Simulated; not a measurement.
# Ba2ZnN2, r2SCAN: a self-consistent calculation at fixed positions

Program: an electronic-structure code (development build), plane waves with its own PAW datasets. The cell is strained, with displaced atoms. It was generated, and needn't be a real material.

## Input

Lengths are in Å, energies in eV and positions fractional. Keys for the starting density, mixing and convergence are left out.

```yaml
crystal:
  lattice:
    - [0.016938, 4.127209, -0.016779]
    - [4.002623, 0.016938, -0.022899]
    - [2.04578, 2.098452, -6.383027]
  atoms:
    - { symbol: Ba, position: [0.321854, 0.322393, 0.328664] }
    - { symbol: Ba, position: [0.673931, 0.670261, 0.675748] }
    - { symbol: Zn, position: [0.966816, 0.947384, 0.020584] }
    - { symbol: "N", position: [0.135817, 0.179145, 0.725876] }
    - { symbol: "N", position: [0.897721, 0.885937, 0.267954] }
kpoints:
  mp_grid: { grid: [5, 5, 3], shift: [0.0, 0.5, 0.5] }
magnetization:
  spin_polarized: false
scf:
  occupations: { method: methfessel_paxton, width: 0.0671 }
  lower_state_search: "off"
hamiltonian:
  pseudopotentials: { kind: paw }
  xc: r2scan
basis:
  ecutwfc: 500
```

## Result

- Free energy: -16026.2737 eV per cell, -3205.2547 eV per atom (its zero depends on the PAW datasets)
- Energy extrapolated to zero smearing: -16026.2737 eV per cell
- Valence electrons: 42
- k-points at the start of the run: 38
- Spin: not polarised

Electrons near each atom are the smooth valence density's integral over a sphere (radii in Å: Ba 1.40, Zn 1.40, N 1.02). The spheres may overlap, only waves up to 11 Å⁻¹ are summed, and the values aren't ionic charges.

| Atom | Electrons |
|---|---|
| Ba 1 | 7.46 |
| Ba 2 | 7.45 |
| Zn 3 | 12.46 |
| N 4 | 4.77 |
| N 5 | 5.01 |

Long-wave Fourier components of the smooth valence density, as the integral over the cell of the density times exp(-iG·r), in electrons:

| h k l | d, Å | Re | Im |
|---|---|---|---|
| 0 0 1 | 6.363 | 2.49 | -1.29 |
| 1 0 1 | 3.935 | 8.42 | 0.34 |
| 1 0 0 | 3.916 | 11.0 | 1.25 |
| 0 1 1 | 3.830 | 9.39 | 0.74 |
| 0 1 0 | 3.806 | 9.34 | 1.92 |
| 0 0 2 | 3.181 | -3.49 | -2.40 |
| 1 0 2 | 2.970 | 8.79 | -0.10 |
| 1 0 -1 | 2.946 | 9.12 | 3.61 |
| 0 1 2 | 2.928 | 9.32 | 1.45 |
| 0 1 -1 | 2.895 | 7.96 | 5.21 |
| 1 1 1 | 2.885 | 20.4 | 1.45 |
| 1 -1 0 | 2.861 | 21.0 | -0.40 |
| 1 1 2 | 2.641 | 4.62 | 2.38 |
| 1 1 0 | 2.614 | 2.93 | 4.08 |

This state isn't known to be the ground state.
